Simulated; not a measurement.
# C4B4Tb2, r2SCAN: a self-consistent calculation at fixed positions

Program: an electronic-structure code (development build), plane waves with its own PAW datasets. The cell is a known structure type with other elements put in, at an estimated volume. It was generated, and needn't be a real material.

## Input

Lengths are in Å, energies in eV and positions fractional. Keys for the starting density, mixing and convergence are left out.

```yaml
crystal:
  lattice:
    - [5.40269134, 0.0, 0.0]
    - [0.0, 5.40269134, 0.0]
    - [0.0, 0.0, 3.58224113]
  atoms:
    - { symbol: C, position: [0.163, 0.663, 0.5] }
    - { symbol: C, position: [0.337, 0.163, 0.5] }
    - { symbol: C, position: [0.837, 0.337, 0.5] }
    - { symbol: C, position: [0.663, 0.837, 0.5] }
    - { symbol: B, position: [0.364, 0.864, 0.5] }
    - { symbol: B, position: [0.136, 0.364, 0.5] }
    - { symbol: B, position: [0.636, 0.136, 0.5] }
    - { symbol: B, position: [0.864, 0.636, 0.5] }
    - { symbol: Tb, position: [0.0, 0.0, 0.0] }
    - { symbol: Tb, position: [0.5, 0.5, 0.0] }
kpoints:
  mp_grid: { grid: [4, 4, 5], shift: [0.0, 0.0, 0.5] }
magnetization:
  spin_polarized: false
scf:
  occupations: { method: methfessel_paxton, width: 0.076 }
hamiltonian:
  pseudopotentials: { kind: paw }
  xc: r2scan
basis:
  ecutwfc: 500
```

## Result

- Free energy: -21540.7636 eV per cell, -2154.0764 eV per atom (its zero depends on the PAW datasets)
- Energy extrapolated to zero smearing: -21540.7635 eV per cell
- Valence electrons: 66
- k-points at the start of the run: 42 (the crystal's symmetry wasn't imposed)
- Spin: not polarised

Electrons near each atom are the smooth valence density's integral over a sphere (radii in Å: C 1.06, B 1.15, Tb 1.40). The spheres may overlap, only waves up to 11 Å⁻¹ are summed, and the values aren't ionic charges.

| Atom | Electrons |
|---|---|
| C 1 | 4.30 |
| C 2 | 4.30 |
| C 3 | 4.30 |
| C 4 | 4.30 |
| B 5 | 3.74 |
| B 6 | 3.74 |
| B 7 | 3.74 |
| B 8 | 3.74 |
| Tb 9 | 16.90 |
| Tb 10 | 16.90 |

Long-wave Fourier components of the smooth valence density, as its integral over the cell times exp(-iG·r), in electrons:

| h k l | d, Å | Re | Im |
|---|---|---|---|
| 1 1 0 | 3.820 | 20.8 | 0.00 |
| 1 -1 0 | 3.820 | 20.8 | 0.00 |
| 0 0 1 | 3.582 | 8.07 | 0.00 |
| 0 2 0 | 2.701 | 16.4 | 0.00 |
| 2 0 0 | 2.701 | 16.4 | 0.00 |
| 1 1 1 | 2.613 | 24.8 | 0.00 |
| 1 1 -1 | 2.613 | 24.8 | 0.00 |
| 1 -1 1 | 2.613 | 24.8 | 0.00 |
| 1 -1 -1 | 2.613 | 24.8 | 0.00 |
| 1 2 0 | 2.416 | -2.96 | 0.00 |
| 1 -2 0 | 2.416 | 2.96 | 0.00 |
| 2 1 0 | 2.416 | 2.94 | 0.00 |
| 2 -1 0 | 2.416 | -2.94 | 0.00 |
| 0 2 1 | 2.157 | 20.2 | 0.00 |

A later search on this cell and these settings reached a state 3.5 meV per atom lower, so the state above isn't the ground state.
